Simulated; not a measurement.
# BaAlSiH, a composed functional: a self-consistent calculation at fixed positions

Program: an electronic-structure code (development build), plane waves with its own PAW datasets. The cell is a known structure type with other elements put in, at an estimated volume. It was generated, and needn't be a real material.

## Input

Lengths are in Å, energies in eV and positions fractional. Keys for the starting density, mixing and convergence are left out.

```yaml
crystal:
  lattice:
    - [2.166855, 3.753102, 0.0]
    - [-2.166855, 3.753102, 0.0]
    - [0.0, 0.0, 5.202699]
  atoms:
    - { symbol: Ba, position: [0.0, 0.0, 0.0] }
    - { symbol: Al, position: [0.66667, 0.66666, 0.5395] }
    - { symbol: Si, position: [0.33333, 0.33334, 0.4551] }
    - { symbol: H, position: [0.66667, 0.66666, 0.8703] }
kpoints:
  mp_grid: { grid: [5, 5, 4], shift: [0.0, 0.0, 0.0] }
magnetization:
  spin_polarized: false
scf:
  occupations: { method: cold, width: 0.0163 }
  lower_state_search: "off"
hamiltonian:
  pseudopotentials: { kind: paw }
  xc: { exchange: { rpw86: 0.89, b88: 0.11 }, correlation: pbe }
basis:
  ecutwfc: 420
```

## Result

- Free energy: -7213.8885 eV per cell, -1803.4721 eV per atom (its zero depends on the PAW datasets)
- Energy extrapolated to zero smearing: -7213.8885 eV per cell
- Valence electrons: 18
- k-points at the start of the run: 17
- Spin: not polarised

Electrons near each atom are the smooth valence density's integral over a sphere (radii in Å: Ba 1.40, Al 1.40, Si 1.40, H 0.66). The spheres may overlap, only waves up to 11 Å⁻¹ are summed, and the values aren't ionic charges.

| Atom | Electrons |
|---|---|
| Ba 1 | 7.38 |
| Al 2 | 2.21 |
| Si 3 | 3.33 |
| H 4 | 0.71 |

Long-wave Fourier components of the smooth valence density, as its integral over the cell times exp(-iG·r), in electrons:

| h k l | d, Å | Re | Im |
|---|---|---|---|
| 0 0 1 | 5.203 | 2.96 | 0.33 |
| 0 1 0 | 3.753 | 2.89 | -0.04 |
| 1 0 0 | 3.753 | 2.89 | -0.04 |
| 1 1 0 | 3.753 | 2.89 | 0.04 |
| 0 1 1 | 3.044 | 3.16 | 0.80 |
| 0 1 -1 | 3.044 | 4.99 | 1.16 |
| 1 0 1 | 3.044 | 3.16 | 0.80 |
| 1 0 -1 | 3.044 | 4.99 | 1.16 |
| 1 1 1 | 3.044 | 4.99 | -1.16 |
| 1 1 -1 | 3.044 | 3.16 | -0.80 |
| 0 0 2 | 2.601 | 3.14 | 0.93 |
| 1 2 0 | 2.167 | 2.01 | 0.00 |
| 1 -1 0 | 2.167 | 2.01 | 0.00 |
| 2 1 0 | 2.167 | 2.01 | 0.00 |

This state isn't known to be the ground state.
